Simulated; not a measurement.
# N6Na4K2B2, PBEsol: a self-consistent calculation at fixed positions

Program: an electronic-structure code (development build), plane waves with its own PAW datasets. The cell is a known structure type with other elements put in, at an estimated volume, with no exact symmetry. It was generated, and needn't be a real material.

## Input

Lengths are in Å, energies in eV and positions fractional. Keys for the starting density, mixing and convergence are left out.

```yaml
crystal:
  lattice:
    - [5.88634493, 0.19487152, -0.09078339]
    - [0.18076965, 5.89430912, 0.01294877]
    - [-0.08370254, 0.01287068, 5.44342145]
  atoms:
    - { symbol: "N", position: [0.248233, 0.745177, 0.024669] }
    - { symbol: "N", position: [0.760087, 0.261678, 0.964091] }
    - { symbol: Na, position: [0.484448, 0.74935, 0.369615] }
    - { symbol: Na, position: [0.029943, 0.735124, 0.383389] }
    - { symbol: Na, position: [0.98279, 0.260184, 0.629809] }
    - { symbol: Na, position: [0.512179, 0.257029, 0.650254] }
    - { symbol: "N", position: [0.238129, 0.982128, 0.644799] }
    - { symbol: "N", position: [0.262927, 0.541393, 0.656642] }
    - { symbol: "N", position: [0.767835, 0.043132, 0.345163] }
    - { symbol: "N", position: [0.750084, 0.467287, 0.345736] }
    - { symbol: K, position: [0.767637, 0.737224, 0.931012] }
    - { symbol: K, position: [0.248407, 0.25066, 0.098309] }
    - { symbol: B, position: [0.254598, 0.738893, 0.777895] }
    - { symbol: B, position: [0.741224, 0.231728, 0.209119] }
kpoints:
  mp_grid: { grid: [3, 3, 4], shift: [0.0, 0.0, 0.0] }
magnetization:
  spin_polarized: false
scf:
  occupations: { method: tetrahedron }
  lower_state_search: "off"
hamiltonian:
  pseudopotentials: { kind: paw }
  xc: pbesol
basis:
  ecutwfc: 420
```

## Result

- Free energy: -11508.6163 eV per cell, -822.0440 eV per atom (its zero depends on the PAW datasets)
- Valence electrons: 90
- k-points at the start of the run: 19
- Spin: not polarised

Electrons near each atom are the smooth valence density's integral over a sphere (radii in Å: N 1.02, Na 1.40, K 1.40, B 1.15). The spheres may overlap, only waves up to 11 Å⁻¹ are summed, and the values aren't ionic charges.

| Atom | Electrons |
|---|---|
| N 1 | 4.89 |
| N 2 | 4.90 |
| Na 3 | 8.61 |
| Na 4 | 8.67 |
| Na 5 | 8.72 |
| Na 6 | 8.67 |
| N 7 | 4.67 |
| N 8 | 4.98 |
| N 9 | 4.94 |
| N 10 | 4.68 |
| K 11 | 7.89 |
| K 12 | 7.87 |
| B 13 | 4.92 |
| B 14 | 4.93 |

Long-wave Fourier components of the smooth valence density, as its integral over the cell times exp(-iG·r), in electrons:

| h k l | d, Å | Re | Im |
|---|---|---|---|
| 0 1 0 | 5.885 | -2.61 | -0.51 |
| 1 0 0 | 5.875 | 1.43 | -0.92 |
| 0 0 1 | 5.441 | -9.70 | 0.21 |
| 1 1 0 | 4.297 | 6.79 | -0.21 |
| 1 0 -1 | 4.056 | -7.31 | 1.64 |
| 1 -1 0 | 4.031 | -6.13 | -0.58 |
| 0 1 1 | 4.007 | 10.7 | -1.20 |
| 0 1 -1 | 3.983 | -10.9 | 0.37 |
| 1 0 1 | 3.932 | 6.34 | 1.26 |
| 1 1 -1 | 3.403 | -4.68 | -0.46 |
| 1 1 1 | 3.343 | -6.43 | 1.43 |
| 1 -1 -1 | 3.279 | 3.81 | -0.96 |
| 1 -1 1 | 3.200 | 6.88 | -1.00 |
| 0 2 0 | 2.942 | -33.1 | -2.16 |

This state isn't known to be the ground state.
